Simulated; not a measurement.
# Ca2Au4, PBE: a self-consistent calculation at fixed positions

Program: an electronic-structure code (development build), plane waves with its own PAW datasets. The cell is strained, with displaced atoms. It was generated, and needn't be a real material.

## Input

Lengths are in Å, energies in eV and positions fractional. Keys for the starting density, mixing and convergence are left out.

```yaml
crystal:
  lattice:
    - [-2.36349, 3.639607, 4.14003]
    - [4.727109, 0.000372, -0.000253]
    - [2.364062, 3.641488, -4.141358]
  atoms:
    - { symbol: Ca, position: [0.783596, 0.548834, 0.695239] }
    - { symbol: Ca, position: [0.196846, 0.44992, 0.288874] }
    - { symbol: Au, position: [0.221389, 0.166596, 0.876425] }
    - { symbol: Au, position: [0.622051, 0.186645, 0.274419] }
    - { symbol: Au, position: [0.777923, 0.820504, 0.114829] }
    - { symbol: Au, position: [0.380746, 0.824335, 0.729055] }
kpoints:
  mp_grid: { grid: [4, 5, 4], shift: [0.0, 0.5, 0.0] }
magnetization:
  spin_polarized: false
scf:
  occupations: { method: fermi_dirac }
  lower_state_search: "off"
hamiltonian:
  pseudopotentials: { kind: paw }
  xc: pbe
basis:
  ecutwfc: 420
```

## Result

- Free energy: -56235.0646 eV per cell, -9372.5108 eV per atom (its zero depends on the PAW datasets)
- Energy extrapolated to zero smearing: -56235.0252 eV per cell
- Valence electrons: 96
- k-points at the start of the run: 42
- Spin: not polarised

Electrons near each atom are the smooth valence density's integral over a sphere (radii in Å: Ca 1.40, Au 1.40). The spheres may overlap, only waves up to 11 Å⁻¹ are summed, and the values aren't ionic charges.

| Atom | Electrons |
|---|---|
| Ca 1 | 8.35 |
| Ca 2 | 8.35 |
| Au 3 | 17.86 |
| Au 4 | 17.86 |
| Au 5 | 17.87 |
| Au 6 | 17.86 |

Long-wave Fourier components of the smooth valence density, as its integral over the cell times exp(-iG·r), in electrons:

| h k l | d, Å | Re | Im |
|---|---|---|---|
| 0 0 1 | 5.469 | 14.6 | 0.48 |
| 1 0 0 | 5.467 | -13.6 | 0.49 |
| 1 0 -1 | 4.141 | -20.9 | 0.50 |
| 1 -1 -1 | 4.106 | 15.5 | -0.52 |
| 0 1 0 | 4.105 | 12.5 | 0.07 |
| 0 1 1 | 3.965 | -0.69 | 3.07 |
| 1 -1 0 | 3.965 | 1.21 | -1.70 |
| 1 0 1 | 3.640 | 30.2 | -1.23 |
| 1 -1 -2 | 2.864 | 18.0 | 1.09 |
| 0 1 -1 | 2.864 | 18.9 | -0.80 |
| 2 -1 -1 | 2.863 | -17.3 | 0.87 |
| 1 1 0 | 2.863 | -16.3 | -1.46 |
| 0 0 2 | 2.735 | -27.5 | -0.32 |
| 2 0 0 | 2.733 | -27.7 | -1.19 |

This state isn't known to be the ground state.
